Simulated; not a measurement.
# Rb2Li2Cr2O8, r2SCAN: a self-consistent calculation at fixed positions

Program: an electronic-structure code (development build), plane waves with its own PAW datasets. The cell matches entry 2100902 of the Crystallography Open Database, at 1.000 times its volume per atom.

## Input

Lengths are in Å, energies in eV and positions fractional. Keys for the starting density, mixing and convergence are left out.

```yaml
crystal:
  lattice:
    - [5.40230432, 0.0, 0.0]
    - [-2.70115216, 4.67853695, 0.0]
    - [0.0, 0.0, 9.17534702]
  atoms:
    - { symbol: Rb, position: [0.0, 0.0, 0.0] }
    - { symbol: Rb, position: [0.0, 0.0, 0.5] }
    - { symbol: Li, position: [0.3333, 0.6667, 0.182] }
    - { symbol: Li, position: [0.6667, 0.3333, 0.682] }
    - { symbol: Cr, position: [0.3333, 0.6667, 0.7951] }
    - { symbol: Cr, position: [0.6667, 0.3333, 0.2951] }
    - { symbol: O, position: [0.3333, 0.6667, 0.9731] }
    - { symbol: O, position: [0.6667, 0.3333, 0.4731] }
    - { symbol: O, position: [0.3864, 0.349, 0.2387] }
    - { symbol: O, position: [0.651, 0.0374, 0.2387] }
    - { symbol: O, position: [0.9626, 0.6136, 0.2387] }
    - { symbol: O, position: [0.349, 0.3864, 0.7387] }
    - { symbol: O, position: [0.0374, 0.651, 0.7387] }
    - { symbol: O, position: [0.6136, 0.9626, 0.7387] }
kpoints:
  mp_grid: { grid: [4, 4, 2], shift: [0.0, 0.0, 0.0] }
magnetization:
  spin_polarized: false
scf:
  occupations: { method: fermi_dirac }
  lower_state_search: "off"
hamiltonian:
  pseudopotentials: { kind: paw }
  xc: r2scan
basis:
  ecutwfc: 500
```

## Result

- Free energy: -18289.7317 eV per cell, -1306.4094 eV per atom (its zero depends on the PAW datasets)
- Energy extrapolated to zero smearing: -18289.7317 eV per cell
- Valence electrons: 100
- k-points at the start of the run: 14
- Spin: not polarised

Electrons near each atom are the smooth valence density's integral over a sphere (radii in Å: Rb 1.40, Li 1.40, Cr 1.40, O 0.95). The spheres may overlap, only waves up to 11 Å⁻¹ are summed, and the values aren't ionic charges.

| Atom | Electrons |
|---|---|
| Rb 1 | 7.46 |
| Rb 2 | 7.46 |
| Li 3 | 3.64 |
| Li 4 | 3.64 |
| Cr 5 | 16.96 |
| Cr 6 | 16.96 |
| O 7 | 5.75 |
| O 8 | 5.75 |
| O 9 | 5.73 |
| O 10 | 5.73 |
| O 11 | 5.73 |
| O 12 | 5.73 |
| O 13 | 5.73 |
| O 14 | 5.73 |

Long-wave Fourier components of the smooth valence density, as its integral over the cell times exp(-iG·r), in electrons:

| h k l | d, Å | Re | Im |
|---|---|---|---|
| 0 1 0 | 4.678 | -10.4 | 0.00 |
| 1 0 0 | 4.678 | -10.4 | 0.00 |
| 1 -1 0 | 4.678 | -10.5 | 0.00 |
| 0 0 2 | 4.588 | -31.5 | 7.61 |
| 0 1 1 | 4.168 | -20.2 | 15.5 |
| 0 1 -1 | 4.168 | 20.2 | 15.5 |
| 1 0 1 | 4.168 | 20.2 | -15.5 |
| 1 0 -1 | 4.168 | -20.2 | -15.5 |
| 1 -1 1 | 4.168 | -20.2 | 15.5 |
| 1 -1 -1 | 4.168 | 20.2 | 15.5 |
| 0 1 2 | 3.276 | 17.6 | -4.76 |
| 0 1 -2 | 3.276 | 17.6 | 4.76 |
| 1 0 2 | 3.276 | 17.6 | -4.76 |
| 1 0 -2 | 3.276 | 17.6 | 4.76 |

This state isn't known to be the ground state.
